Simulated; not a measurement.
# TlCSe2, B3LYP5: a self-consistent calculation at fixed positions

Program: an electronic-structure code (development build), plane waves with its own PAW datasets. The cell is a known structure type with other elements put in, then strained and with its atoms displaced. It was generated, and needn't be a real material.

## Input

Lengths are in Å, energies in eV and positions fractional. Keys for the starting density, mixing and convergence are left out.

```yaml
crystal:
  lattice:
    - [1.896305, 3.344129, -0.079354]
    - [-1.960399, 3.381134, -0.044316]
    - [-0.040878, -2.368593, 7.084755]
  atoms:
    - { symbol: Tl, position: [0.51666, 0.429039, 0.528306] }
    - { symbol: C, position: [0.990578, 0.11179, 0.970529] }
    - { symbol: Se, position: [0.313565, 0.256579, 0.767114] }
    - { symbol: Se, position: [0.711217, 0.759742, 0.231691] }
kpoints:
  mp_grid: { grid: [3, 3, 2], shift: [0, 0, 0] }
magnetization:
  spin_polarized: false
scf:
  occupations: { method: fermi_dirac }
hamiltonian:
  pseudopotentials: { kind: paw }
  xc: b3lyp5
basis:
  ecutwfc: 420
```

## Result

The hybrid ran on the mesh above. Its free energy and density were then corrected to a 6×5×3 mesh, by adding the change that a BLYP run showed between the two meshes.

- Free energy: -22646.4314 eV per cell, -5661.6078 eV per atom (its zero depends on the PAW datasets)
- Valence electrons: 49
- k-points at the start of the run: 10
- Spin: not polarised

Electrons near each atom are the smooth valence density's integral over a sphere (radii in Å: Tl 1.40, C 1.06, Se 1.40). The spheres may overlap, only waves up to 11 Å⁻¹ are summed, and the values aren't ionic charges.

| Atom | Electrons |
|---|---|
| Tl 1 | 11.32 |
| C 2 | 2.97 |
| Se 3 | 14.96 |
| Se 4 | 14.74 |

Long-wave Fourier components of the smooth valence density, as its integral over the cell times exp(-iG·r), in electrons:

| h k l | d, Å | Re | Im |
|---|---|---|---|
| 0 0 1 | 7.039 | -4.33 | 2.60 |
| 0 0 2 | 3.520 | -13.5 | -2.08 |
| 1 1 -1 | 3.338 | -0.45 | -6.08 |
| 0 1 0 | 3.330 | -4.83 | -4.77 |
| 1 0 0 | 3.259 | -12.3 | 1.44 |
| 0 1 -1 | 3.215 | -14.9 | 3.80 |
| 1 0 -1 | 3.195 | -12.4 | 2.04 |
| 1 1 0 | 3.169 | -12.5 | 3.84 |
| 1 1 -2 | 2.883 | 27.0 | -0.35 |
| 0 1 1 | 2.840 | 28.8 | -0.22 |
| 1 0 1 | 2.766 | 26.6 | -2.73 |
| 1 0 -2 | 2.652 | -2.07 | -2.22 |
| 0 1 -2 | 2.639 | -7.76 | -5.51 |
| 1 1 1 | 2.584 | -12.1 | -0.73 |

This state isn't known to be the ground state.
